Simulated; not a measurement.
# Br6Ir2, HSE06: a self-consistent calculation at fixed positions

Program: an electronic-structure code (development build), plane waves with its own PAW datasets. The cell is strained, with displaced atoms. It was generated, and needn't be a real material.

## Input

Lengths are in Å, energies in eV and positions fractional. Keys for the starting density, mixing and convergence are left out.

```yaml
crystal:
  lattice:
    - [6.251803, 0.054783, 0.004197]
    - [3.078162, -5.649988, -0.000115]
    - [2.013138, 0.015254, -5.846445]
  atoms:
    - { symbol: Br, position: [0.417561, 0.66068, 0.222699] }
    - { symbol: Br, position: [0.920032, 0.658928, 0.77255] }
    - { symbol: Br, position: [0.573195, 0.338854, 0.772531] }
    - { symbol: Br, position: [0.080199, 0.34805, 0.228335] }
    - { symbol: Ir, position: [0.164983, 0.657969, 0.000626] }
    - { symbol: Ir, position: [0.830782, 0.33691, 0.005387] }
    - { symbol: Br, position: [0.231337, 0.007598, 0.768979] }
    - { symbol: Br, position: [0.765252, 0.002611, 0.226519] }
kpoints:
  mp_grid: { grid: [2, 2, 2], shift: [0, 0, 0] }
magnetization:
  spin_polarized: false
scf:
  occupations: { method: fermi_dirac, width: 0.0703 }
hamiltonian:
  pseudopotentials: { kind: paw }
  xc: hse06
basis:
  ecutwfc: 420
```

## Result

The hybrid ran on the mesh above. Its free energy and density were then corrected to a 4×3×3 mesh, by adding the change that a PBE run showed between the two meshes.

- Free energy: -40587.1267 eV per cell, -5073.3908 eV per atom (its zero depends on the PAW datasets)
- Valence electrons: 76
- k-points at the start of the run: 8
- Spin: not polarised

Electrons near each atom are the smooth valence density's integral over a sphere (radii in Å: Br 1.40, Ir 1.40). The spheres may overlap, only waves up to 11 Å⁻¹ are summed, and the values aren't ionic charges.

| Atom | Electrons |
|---|---|
| Br 1 | 6.22 |
| Br 2 | 6.23 |
| Br 3 | 6.17 |
| Br 4 | 6.25 |
| Ir 5 | 16.05 |
| Ir 6 | 16.00 |
| Br 7 | 6.11 |
| Br 8 | 6.14 |

Long-wave Fourier components of the smooth valence density, as the integral over the cell of the density times exp(-iG·r), in electrons:

| h k l | d, Å | Re | Im |
|---|---|---|---|
| 0 0 1 | 5.848 | 33.7 | -0.49 |
| 0 1 0 | 5.677 | -16.3 | -0.46 |
| 1 0 0 | 5.279 | 14.9 | -0.08 |
| 1 1 0 | 5.209 | 13.7 | 0.84 |
| 1 0 1 | 4.645 | 13.9 | -0.07 |
| 1 1 1 | 4.599 | 12.6 | 0.03 |
| 0 1 1 | 4.075 | -13.4 | 0.32 |
| 0 1 -1 | 4.072 | -13.3 | -0.52 |
| 1 0 -1 | 3.453 | 10.3 | 0.41 |
| 1 1 -1 | 3.432 | 10.4 | 0.80 |
| 1 -1 0 | 3.212 | -20.5 | 0.08 |
| 1 2 0 | 3.164 | -19.8 | -1.01 |
| 2 1 1 | 3.070 | 19.3 | 0.44 |
| 1 -1 1 | 3.050 | -2.89 | 1.14 |

This state isn't known to be the ground state.
